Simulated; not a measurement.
# PrO2, r2SCAN +U with spin-orbit coupling: a self-consistent calculation at fixed positions

Program: an electronic-structure code (development build), plane waves with its own PAW datasets. The cell is a known structure type with other elements put in, at an estimated volume. It was generated, and needn't be a real material.

## Input

Lengths are in Å, energies in eV and positions fractional. Keys for the starting density, mixing and convergence are left out.

```yaml
crystal:
  lattice:
    - [0.0, 2.69272561, 2.69272561]
    - [2.69272561, 0.0, 2.69272561]
    - [2.69272561, 2.69272561, 0.0]
  atoms:
    - { symbol: Pr, position: [0.0, 0.0, 0.0] }
    - { symbol: O, position: [0.25, 0.25, 0.25] }
    - { symbol: O, position: [0.75, 0.75, 0.75] }
kpoints:
  mp_grid: { grid: [6, 6, 6], shift: [0.0, 0.0, 0.0] }
magnetization:
  noncollinear: true
  spin_orbit: true
scf:
  occupations: { method: fermi_dirac, width: 0.0559 }
hamiltonian:
  pseudopotentials: { kind: paw_fr }
  xc: r2scan
  hubbard:
    projectors: all-electron-ortho-atomic
    sites: [{ species: Pr, l: f, u_eff: 4.88 }]
    double_counting: amf
basis:
  ecutwfc: 500
```

## Result

- Free energy: -8076.3312 eV per cell, -2692.1104 eV per atom (its zero depends on the PAW datasets)
- Energy extrapolated to zero smearing: -8076.3217 eV per cell
- Valence electrons: 25
- k-points at the start of the run: 112 (the crystal's symmetry wasn't imposed)
- Spin: spinor wavefunctions, with every site's spin moment under 0.01 μB

Electrons near each atom are the smooth valence density's integral over a sphere (radii in Å: Pr 1.40, O 0.95). The spheres may overlap, only waves up to 11 Å⁻¹ are summed, and the values aren't ionic charges.

| Atom | Electrons |
|---|---|
| Pr 1 | 10.55 |
| O 2 | 5.71 |
| O 3 | 5.71 |

Eigenvalues of the Hubbard occupation matrices (spin and orbital together):

- Pr 1 4f: 0.02 0.02 0.02 0.02 0.02 0.02 0.03 0.03 0.04 0.04 0.11 0.11 0.77 0.77

Long-wave Fourier components of the smooth valence density, as its integral over the cell times exp(-iG·r), in electrons:

| h k l | d, Å | Re | Im |
|---|---|---|---|
| 0 0 1 | 3.109 | 5.87 | 0.00 |
| 0 1 0 | 3.109 | 5.87 | 0.00 |
| 1 0 0 | 3.109 | 5.87 | 0.00 |
| 1 1 1 | 3.109 | 5.89 | 0.00 |
| 0 1 1 | 2.693 | -3.71 | 0.00 |
| 1 0 1 | 2.693 | -3.71 | 0.00 |
| 1 1 0 | 2.693 | -3.71 | 0.00 |
| 0 1 -1 | 1.904 | 7.60 | 0.00 |
| 1 0 -1 | 1.904 | 7.60 | 0.00 |
| 1 1 2 | 1.904 | 7.66 | 0.00 |
| 1 2 1 | 1.904 | 7.66 | 0.00 |
| 1 -1 0 | 1.904 | 7.60 | 0.00 |
| 2 1 1 | 1.904 | 7.66 | 0.00 |
| 0 1 2 | 1.624 | 0.90 | 0.00 |

A later search on this cell and these settings reached a lower state, so the state above isn't the ground state. An open f shell has many self-consistent states, and a run often ends in a higher one.
